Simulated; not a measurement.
# Tl6La6, r2SCAN: a self-consistent calculation at fixed positions

Program: an electronic-structure code (development build), plane waves with its own PAW datasets. The cell is a slab in vacuum. It was generated, and needn't be a real material.

## Input

Lengths are in Å, energies in eV and positions fractional. Keys for the starting density, mixing and convergence are left out.

```yaml
crystal:
  lattice:
    - [3.882376, 0.0, 0.0]
    - [-0.055356, -3.842962, 0.0]
    - [0.0, 0.0, 32.863574]
  atoms:
    - { symbol: Tl, position: [0.49862, 0.492855, 0.088685] }
    - { symbol: Tl, position: [0.524737, 0.560877, 0.209556] }
    - { symbol: Tl, position: [0.585737, 0.610591, 0.327429] }
    - { symbol: Tl, position: [0.518968, 0.684836, 0.439121] }
    - { symbol: Tl, position: [0.549543, 0.655397, 0.557424] }
    - { symbol: Tl, position: [0.465974, 0.775836, 0.687918] }
    - { symbol: La, position: [0.011972, 0.101937, 0.030478] }
    - { symbol: La, position: [0.974911, 0.046626, 0.151717] }
    - { symbol: La, position: [0.009456, 0.040055, 0.262615] }
    - { symbol: La, position: [0.041382, 0.129356, 0.390251] }
    - { symbol: La, position: [0.060532, 0.199574, 0.507115] }
    - { symbol: La, position: [0.080014, 0.209286, 0.623581] }
kpoints:
  mp_grid: { grid: [5, 5, 1], shift: [0.0, 0.5, 0.0] }
magnetization:
  spin_polarized: false
scf:
  occupations: { method: gaussian, width: 0.0145 }
  lower_state_search: "off"
hamiltonian:
  pseudopotentials: { kind: paw }
  xc: r2scan
basis:
  ecutwfc: 500
```

## Result

- Free energy: -106342.6788 eV per cell, -8861.8899 eV per atom (its zero depends on the PAW datasets)
- Energy extrapolated to zero smearing: -106342.6779 eV per cell
- Valence electrons: 144
- k-points at the start of the run: 13
- Spin: not polarised

Electrons near each atom are the smooth valence density's integral over a sphere (radii in Å: Tl 1.40, La 1.40). The spheres may overlap, only waves up to 11 Å⁻¹ are summed, and the values aren't ionic charges.

| Atom | Electrons |
|---|---|
| Tl 1 | 11.46 |
| Tl 2 | 11.51 |
| Tl 3 | 11.41 |
| Tl 4 | 11.49 |
| Tl 5 | 11.49 |
| Tl 6 | 11.26 |
| La 7 | 8.20 |
| La 8 | 8.23 |
| La 9 | 8.25 |
| La 10 | 8.27 |
| La 11 | 8.25 |
| La 12 | 8.20 |

Long-wave Fourier components of the smooth valence density, as its integral over the cell times exp(-iG·r), in electrons:

| h k l | d, Å | Re | Im |
|---|---|---|---|
| 0 0 1 | 32.864 | -31.7 | -39.7 |
| 0 0 2 | 16.432 | 5.59 | -29.0 |
| 0 0 3 | 10.954 | 5.83 | -5.88 |
| 0 0 4 | 8.216 | -3.81 | -0.59 |
| 0 0 5 | 6.573 | -3.02 | -10.3 |
| 0 0 6 | 5.477 | -0.63 | -14.9 |
| 0 0 7 | 4.695 | 0.96 | 5.74 |
| 0 0 8 | 4.108 | -17.6 | 0.16 |
| 1 0 0 | 3.882 | -17.9 | 1.49 |
| 1 0 1 | 3.855 | 16.0 | 1.79 |
| 1 0 -1 | 3.855 | 0.35 | -0.32 |
| 0 1 0 | 3.843 | -8.17 | 11.0 |
| 0 1 1 | 3.817 | 0.71 | -4.12 |
| 0 1 -1 | 3.817 | 3.66 | -18.3 |

This state isn't known to be the ground state.
